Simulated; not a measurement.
# Ag2Ga2S3, PBEsol: a self-consistent calculation at fixed positions

Program: an electronic-structure code (development build), plane waves with its own PAW datasets. The cell is a crystal's, with a point defect. It was generated, and needn't be a real material.

## Input

Lengths are in Å, energies in eV and positions fractional. Keys for the starting density, mixing and convergence are left out.

```yaml
crystal:
  lattice:
    - [-0.146617, 5.56967, -0.0309]
    - [5.695314, -0.146617, 0.039483]
    - [2.739027, 2.73917, -5.134475]
  atoms:
    - { symbol: Ag, position: [0.988557, 0.992764, 0.996868] }
    - { symbol: Ag, position: [0.736675, 0.259997, 0.499008] }
    - { symbol: Ga, position: [0.475841, 0.494692, 0.012898] }
    - { symbol: Ga, position: [0.239638, 0.75136, 0.503058] }
    - { symbol: S, position: [0.598115, 0.13584, 0.24785] }
    - { symbol: S, position: [0.865502, 0.81671, 0.766226] }
    - { symbol: S, position: [0.170741, 0.618275, 0.255395] }
kpoints:
  mp_grid: { grid: [4, 4, 4], shift: [0.5, 0.5, 0.5] }
magnetization:
  spin_polarized: false
scf:
  occupations: { method: cold, width: 0.0114 }
  lower_state_search: "off"
hamiltonian:
  pseudopotentials: { kind: paw }
  xc: pbesol
total_charge: -1
basis:
  ecutwfc: 420
```

## Result

- Free energy: -25177.8612 eV per cell, -3596.8373 eV per atom (its zero depends on the PAW datasets)
- Energy extrapolated to zero smearing: -25177.8611 eV per cell
- Valence electrons: 83
- k-points at the start of the run: 32
- Spin: not polarised

Electrons near each atom are the smooth valence density's integral over a sphere (radii in Å: Ag 1.40, Ga 1.40, S 1.32). The spheres may overlap, only waves up to 11 Å⁻¹ are summed, and the values aren't ionic charges.

| Atom | Electrons |
|---|---|
| Ag 1 | 18.09 |
| Ag 2 | 18.09 |
| Ga 3 | 12.42 |
| Ga 4 | 12.38 |
| S 5 | 5.50 |
| S 6 | 5.55 |
| S 7 | 5.60 |

Long-wave Fourier components of the smooth valence density, as its integral over the cell times exp(-iG·r), in electrons:

| h k l | d, Å | Re | Im |
|---|---|---|---|
| 0 0 1 | 5.138 | 0.35 | -4.87 |
| 0 1 0 | 5.006 | 5.52 | -0.98 |
| 0 1 1 | 4.949 | 1.60 | 8.93 |
| 1 0 1 | 4.914 | 1.60 | 0.54 |
| 1 0 0 | 4.872 | 5.84 | 6.39 |
| 1 -1 0 | 4.085 | -3.56 | -2.06 |
| 1 1 1 | 3.878 | 3.41 | 0.62 |
| 1 -1 1 | 3.225 | 46.5 | 11.8 |
| 1 -1 -1 | 3.171 | 43.7 | -3.91 |
| 1 1 0 | 3.098 | 43.2 | 12.1 |
| 1 1 2 | 3.093 | 44.1 | -5.18 |
| 0 1 -1 | 2.952 | 7.27 | 1.77 |
| 1 0 2 | 2.931 | 1.47 | 4.30 |
| 0 1 2 | 2.917 | 1.99 | -3.37 |

This state isn't known to be the ground state.
